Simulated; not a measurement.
# LaDy2CoBr5, r2SCAN: a self-consistent calculation at fixed positions

Program: an electronic-structure code (development build), plane waves with its own PAW datasets. The cell is a known structure type with other elements put in, then strained and with its atoms displaced. It was generated, and needn't be a real material.

## Input

Lengths are in Å, energies in eV and positions fractional. Keys for the starting density, mixing and convergence are left out.

```yaml
crystal:
  lattice:
    - [-0.079932, 7.069963, -0.036526]
    - [4.477396, -0.051767, 0.01355]
    - [2.177958, 3.545366, -6.83121]
  atoms:
    - { symbol: La, position: [0.025643, 0.971918, 0.991778] }
    - { symbol: Dy, position: [0.696794, 0.169898, 0.617068] }
    - { symbol: Dy, position: [0.311874, 0.799764, 0.407618] }
    - { symbol: Co, position: [0.506793, 0.45451, 0.048598] }
    - { symbol: Br, position: [0.506286, 0.957229, 0.007739] }
    - { symbol: Br, position: [0.136452, 0.381659, 0.281466] }
    - { symbol: Br, position: [0.558843, 0.292268, 0.328674] }
    - { symbol: Br, position: [0.944298, 0.699056, 0.661784] }
    - { symbol: Br, position: [0.418902, 0.619575, 0.675205] }
kpoints:
  mp_grid: { grid: [3, 4, 3], shift: [0.5, 0.5, 0.0] }
magnetization:
  spin_polarized: false
scf:
  occupations: { method: fermi_dirac, width: 0.0178 }
  lower_state_search: standard
hamiltonian:
  pseudopotentials: { kind: paw }
  xc: r2scan
basis:
  ecutwfc: 500
```

## Result

- Free energy: -46593.9141 eV per cell, -5177.1016 eV per atom (its zero depends on the PAW datasets)
- Energy extrapolated to zero smearing: -46593.8938 eV per cell
- Valence electrons: 103
- k-points at the start of the run: 18
- Spin: not polarised

Electrons near each atom are the smooth valence density's integral over a sphere (radii in Å: La 1.40, Dy 1.40, Co 1.39, Br 1.40). The spheres may overlap, only waves up to 11 Å⁻¹ are summed, and the values aren't ionic charges.

| Atom | Electrons |
|---|---|
| La 1 | 8.15 |
| Dy 2 | 18.00 |
| Dy 3 | 18.35 |
| Co 4 | 17.03 |
| Br 5 | 6.56 |
| Br 6 | 6.30 |
| Br 7 | 6.41 |
| Br 8 | 6.37 |
| Br 9 | 6.33 |

Long-wave Fourier components of the smooth valence density, as its integral over the cell times exp(-iG·r), in electrons:

| h k l | d, Å | Re | Im |
|---|---|---|---|
| 0 0 1 | 6.819 | -8.20 | -3.16 |
| 1 0 1 | 6.302 | -22.8 | 7.34 |
| 1 0 0 | 6.249 | -26.9 | -3.21 |
| 0 1 0 | 4.261 | -0.62 | -0.63 |
| 0 1 1 | 4.246 | -6.38 | 1.91 |
| 1 0 2 | 3.842 | 13.7 | 4.27 |
| 1 -1 0 | 3.821 | -13.4 | -1.81 |
| 1 0 -1 | 3.806 | 14.8 | -4.22 |
| 1 1 1 | 3.743 | -12.8 | -0.67 |
| 2 0 1 | 3.534 | 34.9 | -9.29 |
| 0 0 2 | 3.410 | 17.5 | -10.3 |
| 1 -1 1 | 3.349 | 32.5 | -9.65 |
| 1 -1 -1 | 3.319 | 35.8 | -2.20 |
| 1 1 2 | 3.282 | 36.9 | -9.66 |

This state isn't known to be the ground state.
